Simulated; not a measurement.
# Se4Ga4, r2SCAN: a self-consistent calculation at fixed positions

Program: an electronic-structure code (development build), plane waves with its own PAW datasets. The cell is disordered. It was generated, and needn't be a real material.

## Input

Lengths are in Å, energies in eV and positions fractional. Keys for the starting density, mixing and convergence are left out.

```yaml
crystal:
  lattice:
    - [7.126305, 0.916001, -0.299732]
    - [-0.44483, 6.235899, 1.221403]
    - [0.549598, -1.100509, 4.205812]
  atoms:
    - { symbol: Se, position: [0.397373, 0.619783, 0.378624] }
    - { symbol: Se, position: [0.290681, 0.045073, 0.216831] }
    - { symbol: Ga, position: [0.050843, 0.835229, 0.732894] }
    - { symbol: Ga, position: [0.907972, 0.243899, 0.209901] }
    - { symbol: Ga, position: [0.151904, 0.359743, 0.709392] }
    - { symbol: Ga, position: [0.732513, 0.552727, 0.737187] }
    - { symbol: Se, position: [0.603083, 0.133076, 0.803462] }
    - { symbol: Se, position: [0.725959, 0.854684, 0.267678] }
kpoints:
  mp_grid: { grid: [3, 3, 4], shift: [0.0, 0.0, 0.0] }
magnetization:
  spin_polarized: false
scf:
  occupations: { method: fermi_dirac, width: 0.0186 }
  lower_state_search: "off"
hamiltonian:
  pseudopotentials: { kind: paw }
  xc: r2scan
basis:
  ecutwfc: 500
```

## Result

- Free energy: -37071.4917 eV per cell, -4633.9365 eV per atom (its zero depends on the PAW datasets)
- Energy extrapolated to zero smearing: -37071.4882 eV per cell
- Valence electrons: 116
- k-points at the start of the run: 19
- Spin: not polarised

Electrons near each atom are the smooth valence density's integral over a sphere (radii in Å: Se 1.40, Ga 1.40). The spheres may overlap, only waves up to 11 Å⁻¹ are summed, and the values aren't ionic charges.

| Atom | Electrons |
|---|---|
| Se 1 | 14.75 |
| Se 2 | 14.73 |
| Ga 3 | 11.58 |
| Ga 4 | 11.66 |
| Ga 5 | 11.61 |
| Ga 6 | 11.61 |
| Se 7 | 14.70 |
| Se 8 | 14.77 |

Long-wave Fourier components of the smooth valence density, as the integral over the cell of the density times exp(-iG·r), in electrons:

| h k l | d, Å | Re | Im |
|---|---|---|---|
| 1 0 0 | 7.172 | -2.66 | 5.21 |
| 0 1 0 | 6.346 | 9.75 | -0.28 |
| 1 1 0 | 4.878 | -5.20 | -4.68 |
| 1 -1 0 | 4.636 | 2.98 | 6.33 |
| 0 0 1 | 4.364 | -5.94 | -1.38 |
| 1 0 1 | 3.824 | -2.13 | 15.3 |
| 0 1 -1 | 3.726 | 6.11 | 3.32 |
| 1 0 -1 | 3.639 | 8.28 | -1.26 |
| 2 0 0 | 3.586 | -16.3 | -5.82 |
| 0 1 1 | 3.479 | 18.5 | -27.5 |
| 1 -1 1 | 3.330 | 15.4 | -18.0 |
| 1 1 -1 | 3.283 | 15.3 | 2.46 |
| 1 1 1 | 3.223 | -26.0 | -2.50 |
| 2 1 0 | 3.193 | -5.99 | -10.9 |

This state isn't known to be the ground state.
